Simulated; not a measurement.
# CsPd2Si2, r2SCAN: a self-consistent calculation at fixed positions

Program: an electronic-structure code (development build), plane waves with its own PAW datasets. The cell is a known structure type with other elements put in, then strained and with its atoms displaced. It was generated, and needn't be a real material.

## Input

Lengths are in Å, energies in eV and positions fractional. Keys for the starting density, mixing and convergence are left out.

```yaml
crystal:
  lattice:
    - [-0.053182, 4.468031, 0.00351]
    - [4.452292, -0.053182, -0.019989]
    - [2.223067, 2.203296, -5.317747]
  atoms:
    - { symbol: Cs, position: [0.946714, 0.981718, 0.991519] }
    - { symbol: Pd, position: [0.792523, 0.237302, 0.517093] }
    - { symbol: Pd, position: [0.208649, 0.783371, 0.474889] }
    - { symbol: Si, position: [0.393498, 0.385003, 0.243459] }
    - { symbol: Si, position: [0.635853, 0.672621, 0.691087] }
kpoints:
  mp_grid: { grid: [5, 5, 4], shift: [0.5, 0.0, 0.0] }
magnetization:
  spin_polarized: false
scf:
  occupations: { method: fermi_dirac }
  lower_state_search: "off"
hamiltonian:
  pseudopotentials: { kind: paw }
  xc: r2scan
basis:
  ecutwfc: 500
```

## Result

- Free energy: -20935.6491 eV per cell, -4187.1298 eV per atom (its zero depends on the PAW datasets)
- Energy extrapolated to zero smearing: -20935.6072 eV per cell
- Valence electrons: 53
- k-points at the start of the run: 51
- Spin: not polarised

Electrons near each atom are the smooth valence density's integral over a sphere (radii in Å: Cs 1.40, Pd 1.40, Si 1.40). The spheres may overlap, only waves up to 11 Å⁻¹ are summed, and the values aren't ionic charges.

| Atom | Electrons |
|---|---|
| Cs 1 | 6.79 |
| Pd 2 | 17.45 |
| Pd 3 | 17.43 |
| Si 4 | 3.17 |
| Si 5 | 3.43 |

Long-wave Fourier components of the smooth valence density, as its integral over the cell times exp(-iG·r), in electrons:

| h k l | d, Å | Re | Im |
|---|---|---|---|
| 0 0 1 | 5.309 | -25.6 | -0.63 |
| 1 0 0 | 4.120 | 9.08 | 1.84 |
| 0 1 1 | 4.118 | 1.74 | 0.76 |
| 1 0 1 | 4.115 | -8.69 | 1.34 |
| 0 1 0 | 4.092 | 6.47 | 0.73 |
| 1 -1 0 | 3.191 | -16.7 | -0.44 |
| 1 1 1 | 3.116 | -18.1 | 2.34 |
| 0 1 2 | 2.783 | 1.14 | 0.88 |
| 1 0 -1 | 2.776 | 0.73 | 0.41 |
| 1 0 2 | 2.772 | 14.6 | 2.01 |
| 0 1 -1 | 2.759 | -2.25 | 0.18 |
| 1 -1 -1 | 2.744 | 23.1 | 1.13 |
| 1 -1 1 | 2.726 | 20.2 | 2.10 |
| 1 1 2 | 2.694 | 21.3 | 0.83 |

This state isn't known to be the ground state.
